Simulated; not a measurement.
# La6Sb2O6, r2SCAN: a self-consistent calculation at fixed positions

Program: an electronic-structure code (development build), plane waves with its own PAW datasets. The cell is a known structure type with other elements put in, at an estimated volume, with no exact symmetry. It was generated, and needn't be a real material.

## Input

Lengths are in Å, energies in eV and positions fractional. Keys for the starting density, mixing and convergence are left out.

```yaml
crystal:
  lattice:
    - [0.00165006, 4.09355154, 0.07873052]
    - [6.85340575, -2.04399037, 0.01874352]
    - [-1.1081277, 1.83841838, -10.69253098]
  atoms:
    - { symbol: La, position: [0.616447, 0.790364, 0.557902] }
    - { symbol: La, position: [0.395714, 0.210011, 0.437539] }
    - { symbol: La, position: [0.611224, 0.358759, 0.102187] }
    - { symbol: La, position: [0.350747, 0.654631, 0.899602] }
    - { symbol: La, position: [0.162505, 0.095591, 0.792411] }
    - { symbol: La, position: [0.855272, 0.897137, 0.20752] }
    - { symbol: Sb, position: [0.114849, 0.563518, 0.323541] }
    - { symbol: Sb, position: [0.861572, 0.443108, 0.683168] }
    - { symbol: O, position: [0.189212, 0.964638, 0.582023] }
    - { symbol: O, position: [0.833441, 0.031035, 0.413632] }
    - { symbol: O, position: [0.431718, 0.087199, 0.204877] }
    - { symbol: O, position: [0.559258, 0.917654, 0.802056] }
    - { symbol: O, position: [0.165159, 0.313168, 0.994374] }
    - { symbol: O, position: [0.841839, 0.69867, 0.017933] }
kpoints:
  mp_grid: { grid: [5, 3, 2], shift: [0.0, 0.0, 0.5] }
magnetization:
  spin_polarized: false
scf:
  occupations: { method: gaussian, width: 0.1392 }
  lower_state_search: "off"
hamiltonian:
  pseudopotentials: { kind: paw }
  xc: r2scan
basis:
  ecutwfc: 500
```

## Result

- Free energy: -54024.8619 eV per cell, -3858.9187 eV per atom (its zero depends on the PAW datasets)
- Energy extrapolated to zero smearing: -54024.8619 eV per cell
- Valence electrons: 132
- k-points at the start of the run: 15
- Spin: not polarised

Electrons near each atom are the smooth valence density's integral over a sphere (radii in Å: La 1.40, Sb 1.40, O 0.95). The spheres may overlap, only waves up to 11 Å⁻¹ are summed, and the values aren't ionic charges.

| Atom | Electrons |
|---|---|
| La 1 | 8.21 |
| La 2 | 8.21 |
| La 3 | 8.32 |
| La 4 | 8.31 |
| La 5 | 8.24 |
| La 6 | 8.29 |
| Sb 7 | 13.29 |
| Sb 8 | 13.27 |
| O 9 | 5.75 |
| O 10 | 5.76 |
| O 11 | 5.73 |
| O 12 | 5.75 |
| O 13 | 5.70 |
| O 14 | 5.72 |

Long-wave Fourier components of the smooth valence density, as its integral over the cell times exp(-iG·r), in electrons:

| h k l | d, Å | Re | Im |
|---|---|---|---|
| 0 0 1 | 10.716 | -4.46 | -0.80 |
| 0 1 0 | 6.812 | 0.04 | 1.42 |
| 0 1 -1 | 6.062 | -7.05 | -0.10 |
| 0 1 1 | 5.479 | -9.86 | 0.08 |
| 0 0 2 | 5.358 | -6.38 | 0.62 |
| 0 1 -2 | 4.459 | 2.33 | -0.27 |
| 0 1 2 | 4.001 | -4.89 | 1.46 |
| 1 0 0 | 3.899 | 5.58 | -0.55 |
| 1 -1 0 | 3.861 | -3.42 | -3.61 |
| 1 -1 1 | 3.854 | 5.18 | -0.97 |
| 1 0 1 | 3.805 | -5.42 | -2.41 |
| 0 0 3 | 3.572 | 6.44 | -2.00 |
| 1 0 -1 | 3.537 | -2.58 | 0.14 |
| 1 -1 -1 | 3.445 | 8.99 | 2.31 |

This state isn't known to be the ground state.
